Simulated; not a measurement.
# CaGe6, a composed functional: a self-consistent calculation at fixed positions

Program: an electronic-structure code (development build), plane waves with its own PAW datasets. The cell is a known structure type with other elements put in, then strained and with its atoms displaced. It was generated, and needn't be a real material.

## Input

Lengths are in Å, energies in eV and positions fractional. Keys for the starting density, mixing and convergence are left out.

```yaml
crystal:
  lattice:
    - [5.445692, 0.066907, -0.059031]
    - [0.066907, 5.296087, 0.089169]
    - [-0.059031, 0.089169, 5.267274]
  atoms:
    - { symbol: Ca, position: [0.961405, 0.012617, 0.011945] }
    - { symbol: Ge, position: [0.536021, 0.520722, 0.150098] }
    - { symbol: Ge, position: [0.456021, 0.527932, 0.807843] }
    - { symbol: Ge, position: [0.219103, 0.56247, 0.534406] }
    - { symbol: Ge, position: [0.815005, 0.502953, 0.492493] }
    - { symbol: Ge, position: [0.488689, 0.194174, 0.50893] }
    - { symbol: Ge, position: [0.455127, 0.795887, 0.476918] }
kpoints:
  mp_grid: { grid: [4, 4, 4], shift: [0.5, 0.0, 0.0] }
magnetization:
  spin_polarized: false
scf:
  occupations: { method: fermi_dirac }
  lower_state_search: "off"
hamiltonian:
  pseudopotentials: { kind: paw }
  xc:
    exchange: { pbe: { weight: 1.0, kappa: 0.739, mu: 0.217 } }
    correlation: pbe
basis:
  ecutwfc: 420
```

## Result

- Free energy: -27556.1408 eV per cell, -3936.5915 eV per atom (its zero depends on the PAW datasets)
- Energy extrapolated to zero smearing: -27556.0834 eV per cell
- Valence electrons: 94
- k-points at the start of the run: 32
- Spin: not polarised

Electrons near each atom are the smooth valence density's integral over a sphere (radii in Å: Ca 1.40, Ge 1.40). The spheres may overlap, only waves up to 11 Å⁻¹ are summed, and the values aren't ionic charges.

| Atom | Electrons |
|---|---|
| Ca 1 | 8.25 |
| Ge 2 | 14.06 |
| Ge 3 | 14.70 |
| Ge 4 | 14.76 |
| Ge 5 | 13.40 |
| Ge 6 | 13.49 |
| Ge 7 | 14.54 |

Long-wave Fourier components of the smooth valence density, as its integral over the cell times exp(-iG·r), in electrons:

| h k l | d, Å | Re | Im |
|---|---|---|---|
| 1 0 0 | 5.443 | -32.9 | -3.78 |
| 0 1 0 | 5.293 | -32.1 | 8.23 |
| 0 0 1 | 5.264 | -29.0 | 1.91 |
| 1 1 0 | 3.844 | 20.7 | -1.84 |
| 1 0 -1 | 3.828 | 3.88 | 6.77 |
| 0 1 1 | 3.798 | 10.7 | -7.04 |
| 1 -1 0 | 3.747 | 7.66 | 3.47 |
| 1 0 1 | 3.742 | 18.2 | 5.63 |
| 0 1 -1 | 3.670 | 9.45 | 0.26 |
| 1 1 1 | 3.117 | 12.6 | 1.27 |
| 1 -1 -1 | 3.112 | 36.5 | 5.49 |
| 1 1 -1 | 3.091 | 28.8 | -2.15 |
| 1 -1 1 | 2.997 | 25.6 | 4.50 |
| 2 0 0 | 2.722 | 22.6 | 12.6 |

This state isn't known to be the ground state.
